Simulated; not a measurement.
# Cu, r2SCAN: a self-consistent calculation at fixed positions

Program: an electronic-structure code (development build), plane waves with its own PAW datasets. The system is an isolated atom, molecule or cluster in a periodic box.

## Input

Lengths are in Å, energies in eV and positions fractional. Keys for the starting density, mixing and convergence are left out.

```yaml
crystal:
  lattice:
    - [9.358399, 0.0, 0.0]
    - [0.0, 9.306741, 0.0]
    - [0.0, 0.0, 9.608955]
  atoms:
    - { symbol: Cu, position: [0.957953, 0.320616, 0.788576] }
kpoints:
  mp_grid: { grid: [1, 1, 1], shift: [0.0, 0.0, 0.0] }
magnetization:
  spin_polarized: false
scf:
  occupations: { method: fermi_dirac, width: 0.1072 }
  lower_state_search: "off"
hamiltonian:
  pseudopotentials: { kind: paw }
  xc: r2scan
basis:
  ecutwfc: 500
```

## Result

- Free energy: -6627.0539 eV per cell, -6627.0539 eV per atom (its zero depends on the PAW datasets)
- Energy extrapolated to zero smearing: -6626.9716 eV per cell
- Valence electrons: 19
- k-points at the start of the run: 1
- Spin: not polarised

Electrons near each atom are the smooth valence density's integral over a sphere (radii in Å: Cu 1.40). The spheres may overlap, only waves up to 11 Å⁻¹ are summed, and the values aren't ionic charges.

| Atom | Electrons |
|---|---|
| Cu 1 | 17.92 |

Long-wave Fourier components of the smooth valence density, as its integral over the cell times exp(-iG·r), in electrons:

| h k l | d, Å | Re | Im |
|---|---|---|---|
| 0 0 1 | 9.609 | 4.42 | 17.9 |
| 1 0 0 | 9.358 | 17.7 | 4.80 |
| 0 1 0 | 9.307 | -7.88 | -16.6 |
| 1 0 1 | 6.704 | -0.39 | 17.8 |
| 1 0 -1 | 6.704 | 8.66 | -15.6 |
| 0 1 1 | 6.685 | 13.8 | -11.3 |
| 0 1 -1 | 6.685 | -17.5 | 3.57 |
| 1 1 0 | 6.599 | -3.18 | -17.5 |
| 1 -1 0 | 6.599 | -11.6 | 13.5 |
| 1 1 1 | 5.440 | 15.8 | -7.09 |
| 1 1 -1 | 5.440 | -17.3 | -1.09 |
| 1 -1 1 | 5.440 | -15.5 | -7.77 |
| 1 -1 -1 | 5.440 | 10.1 | 14.1 |
| 0 0 2 | 4.804 | -15.0 | 7.88 |

This state isn't known to be the ground state.
